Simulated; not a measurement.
# Se2Li2Ce2, r2SCAN: a self-consistent calculation at fixed positions

Program: an electronic-structure code (development build), plane waves with its own PAW datasets. The cell is a known structure type with other elements put in, at an estimated volume. It was generated, and needn't be a real material.

## Input

Lengths are in Å, energies in eV and positions fractional. Keys for the starting density, mixing and convergence are left out.

```yaml
crystal:
  lattice:
    - [4.586512, 0.0, 0.0]
    - [0.0, 4.586512, 0.0]
    - [0.0, 0.0, 7.314345]
  atoms:
    - { symbol: Se, position: [0.25, 0.25, 0.2056] }
    - { symbol: Se, position: [0.75, 0.75, 0.7944] }
    - { symbol: Li, position: [0.75, 0.25, 0.0] }
    - { symbol: Li, position: [0.25, 0.75, 0.0] }
    - { symbol: Ce, position: [0.25, 0.25, 0.67], spin: 1.0 }
    - { symbol: Ce, position: [0.75, 0.75, 0.33], spin: 1.0 }
kpoints:
  mp_grid: { grid: [4, 4, 3], shift: [0.5, 0.5, 0.5] }
magnetization:
  spin_polarized: true
scf:
  occupations: { method: fermi_dirac }
hamiltonian:
  pseudopotentials: { kind: paw }
  xc: r2scan
basis:
  ecutwfc: 500
```

## Result

- Free energy: -24552.3246 eV per cell, -4092.0541 eV per atom (its zero depends on the PAW datasets)
- Energy extrapolated to zero smearing: -24552.1957 eV per cell
- Valence electrons: 62
- k-points at the start of the run: 6
- Spin: collinear
- Total spin moment of the cell: about 4.9 μB

Electrons near each atom are the smooth valence density's integral over a sphere (radii in Å: Se 1.40, Li 1.40, Ce 1.40). The spheres may overlap, only waves up to 11 Å⁻¹ are summed, and the values aren't ionic charges. The spin moments are the program's own, from other spheres that don't overlap.

| Atom | Electrons | Spin moment, μB |
|---|---|---|
| Se 1 | 15.00 | 0.00 |
| Se 2 | 15.00 | 0.00 |
| Li 3 | 2.68 | 0.05 |
| Li 4 | 2.68 | 0.05 |
| Ce 5 | 9.31 | 1.66 |
| Ce 6 | 9.31 | 1.66 |

Long-wave Fourier components of the smooth valence density, as its integral over the cell times exp(-iG·r), in electrons:

| h k l | d, Å | Re | Im |
|---|---|---|---|
| 0 0 1 | 7.314 | 3.78 | 0.00 |
| 0 1 1 | 3.886 | -12.8 | 0.00 |
| 0 1 -1 | 3.886 | 12.8 | 0.00 |
| 1 0 1 | 3.886 | -12.8 | 0.00 |
| 1 0 -1 | 3.886 | 12.8 | 0.00 |
| 0 0 2 | 3.657 | -23.1 | 0.00 |
| 1 1 0 | 3.243 | -29.4 | 0.00 |
| 1 -1 0 | 3.243 | 29.4 | 0.00 |
| 1 1 1 | 2.965 | 1.94 | 0.00 |
| 1 1 -1 | 2.965 | 1.94 | 0.00 |
| 1 -1 1 | 2.965 | -1.94 | 0.00 |
| 1 -1 -1 | 2.965 | -1.94 | 0.00 |
| 0 1 2 | 2.859 | -18.5 | 0.00 |
| 0 1 -2 | 2.859 | 18.5 | 0.00 |

This state isn't known to be the ground state. An open f shell has many self-consistent states, and a run often ends in a higher one.
